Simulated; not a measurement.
# CuZr2Pb2Li2, r2SCAN: a self-consistent calculation at fixed positions

Program: an electronic-structure code (development build), plane waves with its own PAW datasets. The cell is a stack of two films. It was generated, and needn't be a real material.

## Input

Lengths are in Å, energies in eV and positions fractional. Keys for the starting density, mixing and convergence are left out.

```yaml
crystal:
  lattice:
    - [5.578764, -0.025118, -0.020024]
    - [-0.449968, 3.295862, 0.02441]
    - [-0.031163, 0.059137, 8.724775]
  atoms:
    - { symbol: Cu, position: [0.666032, 0.928989, 0.067193] }
    - { symbol: Zr, position: [0.025189, 0.587765, 0.187987] }
    - { symbol: Zr, position: [0.456631, 0.284301, 0.315179] }
    - { symbol: Pb, position: [0.408103, 0.745664, 0.530174] }
    - { symbol: Pb, position: [0.91124, 0.79232, 0.802235] }
    - { symbol: Li, position: [0.900966, 0.282415, 0.538392] }
    - { symbol: Li, position: [0.433779, 0.254731, 0.816947] }
kpoints:
  mp_grid: { grid: [3, 6, 2], shift: [0.0, 0.5, 0.0] }
magnetization:
  spin_polarized: false
scf:
  occupations: { method: cold, width: 0.197 }
  lower_state_search: "off"
hamiltonian:
  pseudopotentials: { kind: paw }
  xc: r2scan
basis:
  ecutwfc: 500
```

## Result

- Free energy: -39270.7021 eV per cell, -5610.1003 eV per atom (its zero depends on the PAW datasets)
- Energy extrapolated to zero smearing: -39270.7097 eV per cell
- Valence electrons: 77
- k-points at the start of the run: 18
- Spin: not polarised

Electrons near each atom are the smooth valence density's integral over a sphere (radii in Å: Cu 1.40, Zr 1.40, Pb 1.40, Li 1.40). The spheres may overlap, only waves up to 11 Å⁻¹ are summed, and the values aren't ionic charges.

| Atom | Electrons |
|---|---|
| Cu 1 | 18.42 |
| Zr 2 | 9.87 |
| Zr 3 | 10.31 |
| Pb 4 | 12.41 |
| Pb 5 | 12.08 |
| Li 6 | 2.62 |
| Li 7 | 2.50 |

Long-wave Fourier components of the smooth valence density, as its integral over the cell times exp(-iG·r), in electrons:

| h k l | d, Å | Re | Im |
|---|---|---|---|
| 0 0 1 | 8.724 | 6.49 | -9.85 |
| 1 0 0 | 5.524 | -8.74 | 11.3 |
| 1 0 -1 | 4.678 | 8.83 | 10.9 |
| 1 0 1 | 4.656 | 6.57 | 28.1 |
| 0 0 2 | 4.362 | 1.28 | -9.06 |
| 1 0 -2 | 3.432 | -22.5 | 3.27 |
| 1 0 2 | 3.415 | -7.87 | 5.86 |
| 0 1 0 | 3.294 | 8.44 | 15.9 |
| 0 1 1 | 3.095 | 5.55 | 7.40 |
| 0 1 -1 | 3.067 | 18.2 | 3.18 |
| 1 -1 0 | 3.021 | -2.65 | 8.06 |
| 0 0 3 | 2.908 | -10.7 | -9.06 |
| 1 -1 -1 | 2.868 | -1.14 | -2.69 |
| 1 -1 1 | 2.841 | 6.99 | 12.0 |

This state isn't known to be the ground state.
